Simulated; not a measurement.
# Pr3SnO, PBE: a self-consistent calculation at fixed positions

Program: an electronic-structure code (development build), plane waves with its own PAW datasets. The cell is a known structure type with other elements put in, then strained and with its atoms displaced. It was generated, and needn't be a real material.

## Input

Lengths are in Å, energies in eV and positions fractional. Keys for the starting density, mixing and convergence are left out.

```yaml
crystal:
  lattice:
    - [4.726771, -0.013747, 0.04179]
    - [-0.013747, 4.857629, 0.069806]
    - [0.04179, 0.069806, 4.799046]
  atoms:
    - { symbol: Pr, position: [0.992882, 0.509091, 0.511063] }
    - { symbol: Pr, position: [0.493731, 0.989017, 0.492216] }
    - { symbol: Pr, position: [0.501787, 0.507496, 0.991209] }
    - { symbol: Sn, position: [0.990043, 0.02064, 0.994484] }
    - { symbol: O, position: [0.495797, 0.499554, 0.511544] }
kpoints:
  mp_grid: { grid: [4, 4, 4], shift: [0.5, 0.0, 0.5] }
magnetization:
  spin_polarized: false
scf:
  occupations: { method: fermi_dirac }
  lower_state_search: "off"
hamiltonian:
  pseudopotentials: { kind: paw }
  xc: pbe
basis:
  ecutwfc: 420
```

## Result

- Free energy: -27399.0811 eV per cell, -5479.8162 eV per atom (its zero depends on the PAW datasets)
- Energy extrapolated to zero smearing: -27398.6062 eV per cell
- Valence electrons: 59
- k-points at the start of the run: 32
- Spin: not polarised

Electrons near each atom are the smooth valence density's integral over a sphere (radii in Å: Pr 1.40, Sn 1.40, O 0.95). The spheres may overlap, only waves up to 11 Å⁻¹ are summed, and the values aren't ionic charges.

| Atom | Electrons |
|---|---|
| Pr 1 | 10.64 |
| Pr 2 | 10.61 |
| Pr 3 | 10.63 |
| Sn 4 | 12.37 |
| O 5 | 5.74 |

Long-wave Fourier components of the smooth valence density, as its integral over the cell times exp(-iG·r), in electrons:

| h k l | d, Å | Re | Im |
|---|---|---|---|
| 0 1 0 | 4.856 | -3.39 | 0.14 |
| 0 0 1 | 4.797 | -3.23 | 1.47 |
| 1 0 0 | 4.726 | -3.24 | 0.71 |
| 0 1 1 | 3.463 | 7.18 | -2.93 |
| 1 -1 0 | 3.397 | 7.08 | 1.61 |
| 1 0 1 | 3.397 | 7.14 | 1.11 |
| 1 1 0 | 3.377 | 7.21 | -1.49 |
| 0 1 -1 | 3.364 | 7.11 | -0.51 |
| 1 0 -1 | 3.337 | 7.22 | 0.35 |
| 1 1 1 | 2.805 | 18.5 | 0.30 |
| 1 -1 -1 | 2.782 | 18.1 | 1.14 |
| 1 -1 1 | 2.763 | 17.9 | 2.59 |
| 1 1 -1 | 2.720 | 17.6 | -1.15 |
| 0 2 0 | 2.428 | 21.7 | -1.96 |

This state isn't known to be the ground state.
